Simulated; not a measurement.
# WBa2MnO6, PBE: a self-consistent calculation at fixed positions

Program: an electronic-structure code (development build), plane waves with its own PAW datasets. The cell is a known structure type with other elements put in, at an estimated volume. It was generated, and needn't be a real material. It carries a charge of +1 e.

## Input

Lengths are in Å, energies in eV and positions fractional. Keys for the starting density, mixing and convergence are left out.

```yaml
crystal:
  lattice:
    - [0.0, 4.08589, 4.08589]
    - [4.08589, 0.0, 4.08589]
    - [4.08589, 4.08589, 0.0]
  atoms:
    - { symbol: W, position: [0.0, 0.0, 0.0] }
    - { symbol: Ba, position: [0.25, 0.25, 0.25] }
    - { symbol: Ba, position: [0.75, 0.75, 0.75] }
    - { symbol: Mn, position: [0.5, 0.5, 0.5] }
    - { symbol: O, position: [0.776, 0.224, 0.224] }
    - { symbol: O, position: [0.224, 0.776, 0.224] }
    - { symbol: O, position: [0.224, 0.776, 0.776] }
    - { symbol: O, position: [0.776, 0.224, 0.776] }
    - { symbol: O, position: [0.224, 0.224, 0.776] }
    - { symbol: O, position: [0.776, 0.776, 0.224] }
kpoints:
  mp_grid: { grid: [4, 4, 4], shift: [0.0, 0.0, 0.0] }
magnetization:
  spin_polarized: false
scf:
  occupations: { method: gaussian, width: 0.08 }
  lower_state_search: "off"
hamiltonian:
  pseudopotentials: { kind: paw }
  xc: pbe
total_charge: 1
basis:
  ecutwfc: 420
```

## Result

- Free energy: -29604.8092 eV per cell, -2960.4809 eV per atom (its zero depends on the PAW datasets)
- Energy extrapolated to zero smearing: -29604.7917 eV per cell
- Valence electrons: 84
- k-points at the start of the run: 8
- Spin: not polarised

Electrons near each atom are the smooth valence density's integral over a sphere (radii in Å: W 1.40, Ba 1.40, Mn 1.40, O 0.95). The spheres may overlap, only waves up to 11 Å⁻¹ are summed, and the values aren't ionic charges.

| Atom | Electrons |
|---|---|
| W 1 | 14.53 |
| Ba 2 | 7.34 |
| Ba 3 | 7.34 |
| Mn 4 | 13.90 |
| O 5 | 5.74 |
| O 6 | 5.74 |
| O 7 | 5.74 |
| O 8 | 5.74 |
| O 9 | 5.74 |
| O 10 | 5.74 |

Long-wave Fourier components of the smooth valence density, as the integral over the cell of the density times exp(-iG·r), in electrons:

| h k l | d, Å | Re | Im |
|---|---|---|---|
| 0 1 0 | 4.718 | 3.00 | 0.00 |
| 1 0 0 | 4.718 | 3.00 | 0.00 |
| 0 0 1 | 4.718 | 3.00 | 0.00 |
| 1 1 1 | 4.718 | 3.00 | 0.00 |
| 0 1 1 | 4.086 | 21.4 | 0.00 |
| 1 0 1 | 4.086 | 21.4 | 0.00 |
| 1 1 0 | 4.086 | 21.4 | 0.00 |
| 1 1 2 | 2.889 | 15.4 | 0.00 |
| 1 2 1 | 2.889 | 15.4 | 0.00 |
| 1 -1 0 | 2.889 | 15.4 | 0.00 |
| 2 1 1 | 2.889 | 15.4 | 0.00 |
| 0 1 -1 | 2.889 | 15.4 | 0.00 |
| 1 0 -1 | 2.889 | 15.4 | 0.00 |
| 0 2 1 | 2.464 | -4.56 | 0.00 |

This state isn't known to be the ground state. Spin polarisation was switched off, and a magnetic state may lie much lower.
